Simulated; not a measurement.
# CaSe, r2SCAN: a self-consistent calculation at fixed positions

Program: an electronic-structure code (development build), plane waves with its own PAW datasets. The cell is a known structure type with other elements put in, then strained and with its atoms displaced. It was generated, and needn't be a real material.

## Input

Lengths are in Å, energies in eV and positions fractional. Keys for the starting density, mixing and convergence are left out.

```yaml
crystal:
  lattice:
    - [0.06683, 2.858071, 2.89527]
    - [2.948951, -0.020596, 2.982697]
    - [2.931658, 2.928205, -0.003304]
  atoms:
    - { symbol: Ca, position: [0.972841, 0.984218, 0.003254] }
    - { symbol: Se, position: [0.543057, 0.445825, 0.504441] }
kpoints:
  mp_grid: { grid: [6, 5, 5], shift: [0.0, 0.5, 0.5] }
magnetization:
  spin_polarized: false
scf:
  occupations: { method: gaussian, width: 0.1458 }
  lower_state_search: "off"
hamiltonian:
  pseudopotentials: { kind: paw }
  xc: r2scan
basis:
  ecutwfc: 500
```

## Result

- Free energy: -7304.2909 eV per cell, -3652.1455 eV per atom (its zero depends on the PAW datasets)
- Energy extrapolated to zero smearing: -7304.2909 eV per cell
- Valence electrons: 26
- k-points at the start of the run: 76
- Spin: not polarised

Electrons near each atom are the smooth valence density's integral over a sphere (radii in Å: Ca 1.40, Se 1.40). The spheres may overlap, only waves up to 11 Å⁻¹ are summed, and the values aren't ionic charges.

| Atom | Electrons |
|---|---|
| Ca 1 | 8.48 |
| Se 2 | 15.23 |

Long-wave Fourier components of the smooth valence density, as its integral over the cell times exp(-iG·r), in electrons:

| h k l | d, Å | Re | Im |
|---|---|---|---|
| 0 1 0 | 3.415 | -5.06 | -3.37 |
| 0 0 1 | 3.389 | -5.69 | 0.21 |
| 1 1 1 | 3.384 | -5.87 | 1.03 |
| 1 0 0 | 3.282 | -5.26 | 4.15 |
| 1 1 0 | 2.939 | 16.1 | 2.22 |
| 0 1 1 | 2.906 | 15.7 | 3.74 |
| 1 0 1 | 2.902 | 15.6 | -2.36 |
| 0 1 -1 | 2.098 | 11.4 | 3.38 |
| 1 2 1 | 2.097 | 11.1 | 4.34 |
| 1 1 2 | 2.072 | 11.7 | 0.96 |
| 1 0 -1 | 2.037 | 11.3 | -1.20 |
| 1 -1 0 | 2.035 | 10.1 | -4.26 |
| 2 1 1 | 2.033 | 11.0 | -0.29 |
| 1 2 0 | 1.795 | -3.48 | -1.67 |

This state isn't known to be the ground state.
